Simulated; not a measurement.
# CSm3In, PBE: a self-consistent calculation at fixed positions

Program: an electronic-structure code (development build), plane waves with its own PAW datasets. The cell is a known structure type with other elements put in, then strained and with its atoms displaced. It was generated, and needn't be a real material.

## Input

Lengths are in Å, energies in eV and positions fractional. Keys for the starting density, mixing and convergence are left out.

```yaml
crystal:
  lattice:
    - [5.066821, 0.110757, -0.016203]
    - [0.110757, 4.959193, 0.004104]
    - [-0.016203, 0.004104, 4.856068]
  atoms:
    - { symbol: C, position: [0.494761, 0.52571, 0.51113] }
    - { symbol: Sm, position: [0.459948, 0.508424, 0.017633] }
    - { symbol: Sm, position: [0.989953, 0.501095, 0.55132] }
    - { symbol: Sm, position: [0.498222, 0.012078, 0.474136] }
    - { symbol: In, position: [0.021272, 0.008559, 0.980917] }
kpoints:
  mp_grid: { grid: [4, 4, 4], shift: [0.5, 0.5, 0.0] }
magnetization:
  spin_polarized: false
scf:
  occupations: { method: fermi_dirac }
  lower_state_search: "off"
hamiltonian:
  pseudopotentials: { kind: paw }
  xc: pbe
basis:
  ecutwfc: 420
```

## Result

- Free energy: -30570.7061 eV per cell, -6114.1412 eV per atom (its zero depends on the PAW datasets)
- Energy extrapolated to zero smearing: -30569.6316 eV per cell
- Valence electrons: 65
- k-points at the start of the run: 32
- Spin: not polarised

Electrons near each atom are the smooth valence density's integral over a sphere (radii in Å: C 1.06, Sm 1.40, In 1.40). The spheres may overlap, only waves up to 11 Å⁻¹ are summed, and the values aren't ionic charges.

| Atom | Electrons |
|---|---|
| C 1 | 3.70 |
| Sm 2 | 13.83 |
| Sm 3 | 13.76 |
| Sm 4 | 13.78 |
| In 5 | 11.52 |

Long-wave Fourier components of the smooth valence density, as its integral over the cell times exp(-iG·r), in electrons:

| h k l | d, Å | Re | Im |
|---|---|---|---|
| 1 0 0 | 5.063 | -5.08 | -4.00 |
| 0 1 0 | 4.956 | -5.29 | -0.20 |
| 0 0 1 | 4.856 | -4.59 | 2.04 |
| 1 1 0 | 3.622 | 1.25 | 0.07 |
| 1 0 -1 | 3.516 | 2.54 | -10.6 |
| 1 0 1 | 3.493 | 1.83 | 2.63 |
| 0 1 1 | 3.472 | 1.09 | -2.50 |
| 1 -1 0 | 3.466 | 1.08 | 1.27 |
| 0 1 -1 | 3.465 | 1.20 | 3.03 |
| 1 1 -1 | 2.908 | 28.6 | 1.70 |
| 1 1 1 | 2.899 | 29.7 | -0.67 |
| 1 -1 -1 | 2.829 | 27.9 | 3.78 |
| 1 -1 1 | 2.813 | 28.5 | 1.54 |
| 2 0 0 | 2.531 | 28.7 | 2.99 |

This state isn't known to be the ground state.
